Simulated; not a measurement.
# TmK3O8V2, r2SCAN: a self-consistent calculation at fixed positions

Program: an electronic-structure code (development build), plane waves with its own PAW datasets. The cell is strained, with displaced atoms. It was generated, and needn't be a real material.

## Input

Lengths are in Å, energies in eV and positions fractional. Keys for the starting density, mixing and convergence are left out.

```yaml
crystal:
  lattice:
    - [5.66443954, -0.03302823, 0.10792257]
    - [-2.86082306, 5.09893911, -0.11821665]
    - [0.1395647, -0.09594936, 7.71421311]
  atoms:
    - { symbol: Tm, position: [0.000793, 0.99942308, 0.50099573] }
    - { symbol: K, position: [0.66987886, 0.3355169, 0.70349097] }
    - { symbol: K, position: [0.33317726, 0.66906352, 0.29907643] }
    - { symbol: O, position: [0.66730042, 0.33193208, 0.03786426] }
    - { symbol: O, position: [0.33345802, 0.66691925, 0.96189065] }
    - { symbol: O, position: [0.1730201, 0.82752782, 0.67101155] }
    - { symbol: O, position: [0.17225365, 0.34750399, 0.67058826] }
    - { symbol: O, position: [0.65044471, 0.82573915, 0.66941745] }
    - { symbol: O, position: [0.82586537, 0.17524202, 0.32913215] }
    - { symbol: O, position: [0.34898583, 0.17244559, 0.32910352] }
    - { symbol: O, position: [0.82695829, 0.65354824, 0.32877825] }
    - { symbol: V, position: [0.66494195, 0.33273181, 0.24973759] }
    - { symbol: V, position: [0.33372865, 0.66518311, 0.74990149] }
    - { symbol: K, position: [0.99930235, 0.0014057, 0.00030396] }
kpoints:
  mp_grid: { grid: [4, 4, 3], shift: [0.0, 0.0, 0.0] }
magnetization:
  spin_polarized: false
scf:
  occupations: { method: gaussian, width: 0.0126 }
  lower_state_search: standard
hamiltonian:
  pseudopotentials: { kind: paw }
  xc: r2scan
basis:
  ecutwfc: 500
```

## Result

- Free energy: -27948.4590 eV per cell, -1996.3185 eV per atom (its zero depends on the PAW datasets)
- Energy extrapolated to zero smearing: -27948.4564 eV per cell
- Valence electrons: 124
- k-points at the start of the run: 26
- Spin: not polarised

Electrons near each atom are the smooth valence density's integral over a sphere (radii in Å: Tm 1.40, K 1.40, O 0.95, V 1.40). The spheres may overlap, only waves up to 11 Å⁻¹ are summed, and the values aren't ionic charges.

| Atom | Electrons |
|---|---|
| Tm 1 | 21.11 |
| K 2 | 7.87 |
| K 3 | 7.87 |
| O 4 | 5.75 |
| O 5 | 5.75 |
| O 6 | 5.76 |
| O 7 | 5.79 |
| O 8 | 5.83 |
| O 9 | 5.77 |
| O 10 | 5.84 |
| O 11 | 5.78 |
| V 12 | 15.24 |
| V 13 | 15.19 |
| K 14 | 7.79 |

Long-wave Fourier components of the smooth valence density, as its integral over the cell times exp(-iG·r), in electrons:

| h k l | d, Å | Re | Im |
|---|---|---|---|
| 0 0 1 | 7.708 | -23.3 | 0.12 |
| 0 1 0 | 5.081 | 7.15 | 0.03 |
| 1 -1 0 | 4.968 | 6.85 | -0.13 |
| 1 0 0 | 4.923 | 7.09 | -0.01 |
| 0 1 -1 | 4.291 | 0.59 | -0.12 |
| 1 -1 1 | 4.263 | -34.8 | 0.40 |
| 0 1 1 | 4.195 | -34.4 | -0.49 |
| 1 0 1 | 4.188 | 0.59 | 0.48 |
| 1 0 -1 | 4.112 | -34.2 | -0.10 |
| 1 -1 -1 | 4.094 | 0.82 | -0.09 |
| 0 0 2 | 3.854 | -12.8 | -0.18 |
| 1 -1 2 | 3.113 | 26.7 | -0.21 |
| 0 1 -2 | 3.108 | 29.3 | 0.32 |
| 1 0 2 | 3.065 | 29.0 | -0.44 |

This state isn't known to be the ground state.
